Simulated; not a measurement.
# Si2Ru2Lu, PBE: a self-consistent calculation at fixed positions

Program: an electronic-structure code (development build), plane waves with its own PAW datasets. The cell is a known structure type with other elements put in, then strained and with its atoms displaced. It was generated, and needn't be a real material.

## Input

Lengths are in Å, energies in eV and positions fractional. Keys for the starting density, mixing and convergence are left out.

```yaml
crystal:
  lattice:
    - [-0.082714, 4.227793, -0.006365]
    - [4.150979, -0.082714, 0.049121]
    - [1.977452, 2.079884, -4.825256]
  atoms:
    - { symbol: Si, position: [0.383647, 0.385909, 0.259466] }
    - { symbol: Si, position: [0.626162, 0.643658, 0.757386] }
    - { symbol: Ru, position: [0.78564, 0.280013, 0.478075], spin: 2, spin_axis: [0.88121, 0.04129, -0.47093] }
    - { symbol: Ru, position: [0.241233, 0.74892, 0.507253], spin: 2, spin_axis: [-0.43133, -0.83012, -0.35334] }
    - { symbol: Lu, position: [0.010032, 0.994722, 0.97734] }
kpoints:
  mp_grid: { grid: [5, 5, 4], shift: [0.5, 0.5, 0.0] }
magnetization:
  noncollinear: true
  spin_orbit: false
scf:
  occupations: { method: cold, width: 0.0255 }
hamiltonian:
  pseudopotentials: { kind: paw }
  xc: pbe
basis:
  ecutwfc: 420
```

## Result

- Free energy: -27765.2902 eV per cell, -5553.0580 eV per atom (its zero depends on the PAW datasets)
- Energy extrapolated to zero smearing: -27765.2903 eV per cell
- Valence electrons: 65
- k-points at the start of the run: 51
- Spin: spinor wavefunctions, with every site's spin moment under 0.01 μB

Electrons near each atom are the smooth valence density's integral over a sphere (radii in Å: Si 1.40, Ru 1.40, Lu 1.40). The spheres may overlap, only waves up to 11 Å⁻¹ are summed, and the values aren't ionic charges.

| Atom | Electrons |
|---|---|
| Si 1 | 3.98 |
| Si 2 | 3.78 |
| Ru 3 | 15.38 |
| Ru 4 | 15.39 |
| Lu 5 | 22.77 |

Long-wave Fourier components of the smooth valence density, as its integral over the cell times exp(-iG·r), in electrons:

| h k l | d, Å | Re | Im |
|---|---|---|---|
| 0 0 1 | 4.846 | -5.21 | 1.79 |
| 1 0 1 | 3.877 | 15.7 | 1.82 |
| 1 0 0 | 3.870 | 20.0 | -1.41 |
| 0 1 0 | 3.846 | 14.5 | 1.11 |
| 0 1 1 | 3.781 | 16.5 | 3.76 |
| 1 -1 0 | 3.020 | -0.14 | -1.63 |
| 1 1 1 | 2.903 | 0.23 | 3.94 |
| 1 -1 1 | 2.585 | 32.0 | 1.56 |
| 0 1 -1 | 2.578 | 19.5 | -2.17 |
| 1 0 2 | 2.569 | 15.3 | 3.29 |
| 1 0 -1 | 2.563 | 12.3 | -2.65 |
| 1 -1 -1 | 2.542 | 31.0 | -4.26 |
| 0 1 2 | 2.520 | 16.7 | 4.62 |
| 1 1 0 | 2.507 | 30.4 | -3.13 |

This state isn't known to be the ground state.
